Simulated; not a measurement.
# ScAu, r2SCAN: a self-consistent calculation at fixed positions

Program: an electronic-structure code (development build), plane waves with its own PAW datasets. The cell matches entry 1510291 of the Crystallography Open Database, at 1.048 times its volume per atom.

## Input

Lengths are in Å, energies in eV and positions fractional. Keys for the starting density, mixing and convergence are left out.

```yaml
crystal:
  lattice:
    - [3.422569, 0.0, 0.0]
    - [0.0, 3.422569, 0.0]
    - [0.0, 0.0, 3.422569]
  atoms:
    - { symbol: Sc, position: [0.5, 0.5, 0.5] }
    - { symbol: Au, position: [0.0, 0.0, 0.0] }
kpoints:
  mp_grid: { grid: [5, 5, 5], shift: [0.0, 0.0, 0.0] }
magnetization:
  spin_polarized: false
scf:
  occupations: { method: fermi_dirac }
  lower_state_search: "off"
hamiltonian:
  pseudopotentials: { kind: paw }
  xc: r2scan
basis:
  ecutwfc: 500
```

## Result

- Free energy: -15305.8544 eV per cell, -7652.9272 eV per atom (its zero depends on the PAW datasets)
- Energy extrapolated to zero smearing: -15305.8339 eV per cell
- Valence electrons: 30
- k-points at the start of the run: 10
- Spin: not polarised

Electrons near each atom are the smooth valence density's integral over a sphere (radii in Å: Sc 1.40, Au 1.40). The spheres may overlap, only waves up to 11 Å⁻¹ are summed, and the values aren't ionic charges.

| Atom | Electrons |
|---|---|
| Sc 1 | 9.40 |
| Au 2 | 17.94 |

Long-wave Fourier components of the smooth valence density, as its integral over the cell times exp(-iG·r), in electrons:

| h k l | d, Å | Re | Im |
|---|---|---|---|
| 0 0 1 | 3.423 | 6.13 | 0.00 |
| 0 1 0 | 3.423 | 6.13 | 0.00 |
| 1 0 0 | 3.423 | 6.13 | 0.00 |
| 0 1 1 | 2.420 | 14.4 | 0.00 |
| 0 1 -1 | 2.420 | 14.4 | 0.00 |
| 1 0 1 | 2.420 | 14.4 | 0.00 |
| 1 0 -1 | 2.420 | 14.4 | 0.00 |
| 1 1 0 | 2.420 | 14.4 | 0.00 |
| 1 -1 0 | 2.420 | 14.4 | 0.00 |
| 1 1 1 | 1.976 | 2.76 | 0.00 |
| 1 1 -1 | 1.976 | 2.76 | 0.00 |
| 1 -1 1 | 1.976 | 2.76 | 0.00 |
| 1 -1 -1 | 1.976 | 2.76 | 0.00 |
| 0 0 2 | 1.711 | 8.33 | 0.00 |

This state isn't known to be the ground state.
